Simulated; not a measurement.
# Be3Re3LuCo, a composed functional: a self-consistent calculation at fixed positions

Program: an electronic-structure code (development build), plane waves with its own PAW datasets. The cell is a stack of two films. It was generated, and needn't be a real material.

## Input

Lengths are in Å, energies in eV and positions fractional. Keys for the starting density, mixing and convergence are left out.

```yaml
crystal:
  lattice:
    - [3.142128, -0.017126, -0.003628]
    - [-0.017126, 3.142189, -0.018209]
    - [-0.013483, -0.067679, 11.797131]
  atoms:
    - { symbol: Be, position: [0.707473, 0.308011, 0.173036] }
    - { symbol: Be, position: [0.690723, 0.327349, 0.350771] }
    - { symbol: Be, position: [0.713284, 0.349364, 0.538225] }
    - { symbol: Re, position: [0.254401, 0.804595, 0.049266] }
    - { symbol: Re, position: [0.207089, 0.801661, 0.253363] }
    - { symbol: Re, position: [0.125033, 0.739994, 0.460515] }
    - { symbol: Lu, position: [0.562274, 0.247615, 0.87137] }
    - { symbol: Co, position: [0.96941, 0.770368, 0.693328] }
kpoints:
  mp_grid: { grid: [6, 6, 2], shift: [0.0, 0.5, 0.5] }
magnetization:
  spin_polarized: false
scf:
  occupations: { method: cold, width: 0.057 }
  lower_state_search: "off"
hamiltonian:
  pseudopotentials: { kind: paw }
  xc: { exchange: b88, correlation: pbe }
basis:
  ecutwfc: 420
```

## Result

- Free energy: -52894.5227 eV per cell, -6611.8153 eV per atom (its zero depends on the PAW datasets)
- Energy extrapolated to zero smearing: -52894.5231 eV per cell
- Valence electrons: 93
- k-points at the start of the run: 36
- Spin: not polarised

Electrons near each atom are the smooth valence density's integral over a sphere (radii in Å: Be 1.31, Re 1.40, Lu 1.40, Co 1.39). The spheres may overlap, only waves up to 11 Å⁻¹ are summed, and the values aren't ionic charges.

| Atom | Electrons |
|---|---|
| Be 1 | 2.50 |
| Be 2 | 2.61 |
| Be 3 | 2.60 |
| Re 4 | 13.70 |
| Re 5 | 14.02 |
| Re 6 | 13.92 |
| Lu 7 | 23.07 |
| Co 8 | 16.27 |

Long-wave Fourier components of the smooth valence density, as its integral over the cell times exp(-iG·r), in electrons:

| h k l | d, Å | Re | Im |
|---|---|---|---|
| 0 0 1 | 11.796 | 8.36 | 8.14 |
| 0 0 2 | 5.898 | -3.93 | 10.8 |
| 0 0 3 | 3.932 | -3.98 | 1.53 |
| 1 0 0 | 3.142 | 3.94 | -11.9 |
| 0 1 0 | 3.142 | 5.92 | 18.3 |
| 0 1 -1 | 3.045 | -8.91 | -15.3 |
| 1 0 -1 | 3.038 | -3.07 | 4.15 |
| 1 0 1 | 3.034 | -39.5 | -2.27 |
| 0 1 1 | 3.027 | 15.4 | -17.8 |
| 0 0 4 | 2.949 | -0.23 | 9.13 |
| 0 1 -2 | 2.786 | -26.4 | -0.70 |
| 1 0 -2 | 2.776 | 0.42 | 14.5 |
| 1 0 2 | 2.770 | -11.8 | -25.6 |
| 0 1 2 | 2.760 | 22.1 | -5.39 |

This state isn't known to be the ground state.
